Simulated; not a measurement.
# BeK4As2, PBE: a self-consistent calculation at fixed positions

Program: an electronic-structure code (development build), plane waves with its own PAW datasets. The cell matches entry 8104384 of the Crystallography Open Database, at 0.988 times its volume per atom.

## Input

Lengths are in Å, energies in eV and positions fractional. Keys for the starting density, mixing and convergence are left out.

```yaml
crystal:
  lattice:
    - [2.829074, 4.9001, 0.0]
    - [-2.829074, 4.9001, 0.0]
    - [0.0, -3.26673, 8.56586]
  atoms:
    - { symbol: Be, position: [0.0, 0.0, 0.0] }
    - { symbol: K, position: [0.37615, 0.37615, 0.12845] }
    - { symbol: K, position: [0.62385, 0.62385, 0.87155] }
    - { symbol: As, position: [0.07985, 0.07985, 0.23955] }
    - { symbol: As, position: [0.92015, 0.92015, 0.76045] }
    - { symbol: K, position: [0.20833, 0.20833, 0.62499] }
    - { symbol: K, position: [0.79167, 0.79167, 0.37501] }
kpoints:
  mp_grid: { grid: [4, 4, 2], shift: [0.5, 0.5, 0.5] }
magnetization:
  spin_polarized: false
scf:
  occupations: { method: fermi_dirac }
  lower_state_search: "off"
hamiltonian:
  pseudopotentials: { kind: paw }
  xc: pbe
basis:
  ecutwfc: 420
```

## Result

- Free energy: -15959.0907 eV per cell, -2279.8701 eV per atom (its zero depends on the PAW datasets)
- Energy extrapolated to zero smearing: -15959.0905 eV per cell
- Valence electrons: 68
- k-points at the start of the run: 10
- Spin: not polarised

Electrons near each atom are the smooth valence density's integral over a sphere (radii in Å: Be 1.31, K 1.40, As 1.40). The spheres may overlap, only waves up to 11 Å⁻¹ are summed, and the values aren't ionic charges.

| Atom | Electrons |
|---|---|
| Be 1 | 2.12 |
| K 2 | 7.84 |
| K 3 | 7.84 |
| As 4 | 14.10 |
| As 5 | 14.10 |
| K 6 | 7.84 |
| K 7 | 7.84 |

Long-wave Fourier components of the smooth valence density, as its integral over the cell times exp(-iG·r), in electrons:

| h k l | d, Å | Re | Im |
|---|---|---|---|
| 0 0 1 | 8.566 | 3.39 | 0.00 |
| 0 1 0 | 4.813 | 17.7 | 0.00 |
| 1 0 0 | 4.813 | 17.7 | 0.00 |
| 1 1 -1 | 4.813 | 17.7 | 0.00 |
| 0 1 -1 | 4.579 | 3.37 | 0.00 |
| 1 0 -1 | 4.579 | 3.37 | 0.00 |
| 1 1 0 | 4.579 | 3.37 | 0.00 |
| 0 0 2 | 4.283 | -24.1 | 0.00 |
| 1 1 -2 | 3.896 | -15.2 | 0.00 |
| 0 1 1 | 3.896 | -15.2 | 0.00 |
| 1 0 1 | 3.896 | -15.2 | 0.00 |
| 0 1 -2 | 3.546 | 2.32 | 0.00 |
| 1 0 -2 | 3.546 | 2.32 | 0.00 |
| 1 1 1 | 3.546 | 2.32 | 0.00 |

This state isn't known to be the ground state.
